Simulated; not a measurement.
# Sr2RuO4, PBE: a self-consistent calculation at fixed positions

Program: an electronic-structure code (development build), plane waves with its own PAW datasets. The cell is disordered. It was generated, and needn't be a real material.

## Input

Lengths are in Å, energies in eV and positions fractional. Keys for the starting density, mixing and convergence are left out.

```yaml
crystal:
  lattice:
    - [4.133923, -0.049793, -0.312223]
    - [-0.43994, 5.272288, -0.124536]
    - [0.058236, -0.319067, 4.992707]
  atoms:
    - { symbol: Sr, position: [0.950958, 0.832281, 0.442802] }
    - { symbol: Sr, position: [0.465797, 0.893613, 0.943237] }
    - { symbol: Ru, position: [0.499061, 0.266737, 0.43626] }
    - { symbol: O, position: [0.006575, 0.353177, 0.608965] }
    - { symbol: O, position: [0.208273, 0.456129, 0.057214] }
    - { symbol: O, position: [0.736946, 0.462365, 0.111305] }
    - { symbol: O, position: [0.993174, 0.274531, 0.266976] }
kpoints:
  mp_grid: { grid: [5, 4, 4], shift: [0.5, 0.0, 0.0] }
magnetization:
  spin_polarized: false
scf:
  occupations: { method: fermi_dirac }
  lower_state_search: "off"
hamiltonian:
  pseudopotentials: { kind: paw }
  xc: pbe
basis:
  ecutwfc: 420
```

## Result

- Free energy: -15224.5490 eV per cell, -2174.9356 eV per atom (its zero depends on the PAW datasets)
- Energy extrapolated to zero smearing: -15224.4487 eV per cell
- Valence electrons: 60
- k-points at the start of the run: 42
- Spin: not polarised

Electrons near each atom are the smooth valence density's integral over a sphere (radii in Å: Sr 1.40, Ru 1.40, O 0.95). The spheres may overlap, only waves up to 11 Å⁻¹ are summed, and the values aren't ionic charges.

| Atom | Electrons |
|---|---|
| Sr 1 | 8.20 |
| Sr 2 | 8.13 |
| Ru 3 | 15.00 |
| O 4 | 5.46 |
| O 5 | 5.41 |
| O 6 | 5.46 |
| O 7 | 5.54 |

Long-wave Fourier components of the smooth valence density, as its integral over the cell times exp(-iG·r), in electrons:

| h k l | d, Å | Re | Im |
|---|---|---|---|
| 0 1 0 | 5.246 | -6.66 | -14.8 |
| 0 0 1 | 4.971 | -7.67 | -12.4 |
| 1 0 0 | 4.117 | -1.36 | 0.63 |
| 0 1 -1 | 3.791 | 3.96 | 6.00 |
| 0 1 1 | 3.449 | -10.1 | 14.1 |
| 1 -1 0 | 3.407 | -4.05 | -3.54 |
| 1 0 -1 | 3.289 | -5.45 | -1.89 |
| 1 1 0 | 3.093 | -5.40 | 2.68 |
| 1 0 1 | 3.065 | -0.13 | -3.72 |
| 1 -1 1 | 2.813 | -10.5 | 7.27 |
| 1 -1 -1 | 2.808 | -1.18 | 13.6 |
| 1 1 -1 | 2.766 | -5.71 | -8.94 |
| 0 2 0 | 2.623 | -6.85 | 17.3 |
| 1 1 1 | 2.506 | -0.06 | -12.9 |

This state isn't known to be the ground state.
